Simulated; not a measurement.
# Pr2BaNiF5, PBE: a self-consistent calculation at fixed positions

Program: an electronic-structure code (development build), plane waves with its own PAW datasets. The cell is a known structure type with other elements put in, then strained and with its atoms displaced. It was generated, and needn't be a real material.

## Input

Lengths are in Å, energies in eV and positions fractional. Keys for the starting density, mixing and convergence are left out.

```yaml
crystal:
  lattice:
    - [-0.025204, 6.063106, -0.028236]
    - [3.879427, -0.016447, 0.00567]
    - [1.918562, 3.051112, -6.168017]
  atoms:
    - { symbol: Pr, position: [0.700146, 0.211715, 0.599844], spin: 2.0 }
    - { symbol: Pr, position: [0.312671, 0.795238, 0.418889], spin: 2.0 }
    - { symbol: Ba, position: [0.984175, 0.996075, 0.015146] }
    - { symbol: Ni, position: [0.476558, 0.513658, 0.998327], spin: 2.0 }
    - { symbol: F, position: [0.080441, 0.354855, 0.311123] }
    - { symbol: F, position: [0.58836, 0.379976, 0.292233] }
    - { symbol: F, position: [0.908006, 0.65084, 0.689387] }
    - { symbol: F, position: [0.390074, 0.665911, 0.698469] }
    - { symbol: F, position: [0.499297, 0.985589, 0.008585] }
kpoints:
  mp_grid: { grid: [4, 5, 3], shift: [0.0, 0.0, 0.5] }
magnetization:
  spin_polarized: true
scf:
  occupations: { method: gaussian, width: 0.0441 }
hamiltonian:
  pseudopotentials: { kind: paw }
  xc: pbe
basis:
  ecutwfc: 420
```

## Result

- Free energy: -29707.1536 eV per cell, -3300.7948 eV per atom (its zero depends on the PAW datasets)
- Energy extrapolated to zero smearing: -29707.1484 eV per cell
- Valence electrons: 89
- k-points at the start of the run: 31
- Spin: collinear
- Total spin moment of the cell: about 5.2 μB

Electrons near each atom are the smooth valence density's integral over a sphere (radii in Å: Pr 1.40, Ba 1.40, Ni 1.38, F 0.96). The spheres may overlap, only waves up to 11 Å⁻¹ are summed, and the values aren't ionic charges. The spin moments are the program's own, from other spheres that don't overlap.

| Atom | Electrons | Spin moment, μB |
|---|---|---|
| Pr 1 | 10.59 | 2.21 |
| Pr 2 | 10.64 | 2.13 |
| Ba 3 | 7.41 | 0.01 |
| Ni 4 | 17.79 | -0.08 |
| F 5 | 6.71 | 0.00 |
| F 6 | 6.72 | 0.01 |
| F 7 | 6.72 | 0.00 |
| F 8 | 6.74 | 0.00 |
| F 9 | 6.76 | 0.00 |

Long-wave Fourier components of the smooth valence density, as its integral over the cell times exp(-iG·r), in electrons:

| h k l | d, Å | Re | Im |
|---|---|---|---|
| 0 0 1 | 6.157 | 4.45 | 0.04 |
| 1 0 1 | 5.459 | -20.0 | -1.19 |
| 1 0 0 | 5.420 | -22.0 | -1.78 |
| 0 1 0 | 3.703 | -15.0 | 3.04 |
| 0 1 1 | 3.697 | -12.8 | 1.56 |
| 1 0 2 | 3.413 | -5.49 | -3.34 |
| 1 0 -1 | 3.384 | -7.26 | -1.40 |
| 1 -1 0 | 3.280 | -0.96 | 4.41 |
| 1 1 1 | 3.255 | -0.23 | 2.45 |
| 0 0 2 | 3.078 | 10.6 | -2.04 |
| 2 0 1 | 3.031 | 11.9 | 0.08 |
| 1 -1 1 | 2.904 | 21.0 | 1.28 |
| 1 -1 -1 | 2.886 | 19.8 | 5.29 |
| 1 1 2 | 2.881 | 20.3 | -0.34 |

This state isn't known to be the ground state. An open f shell has many self-consistent states, and a run often ends in a higher one.
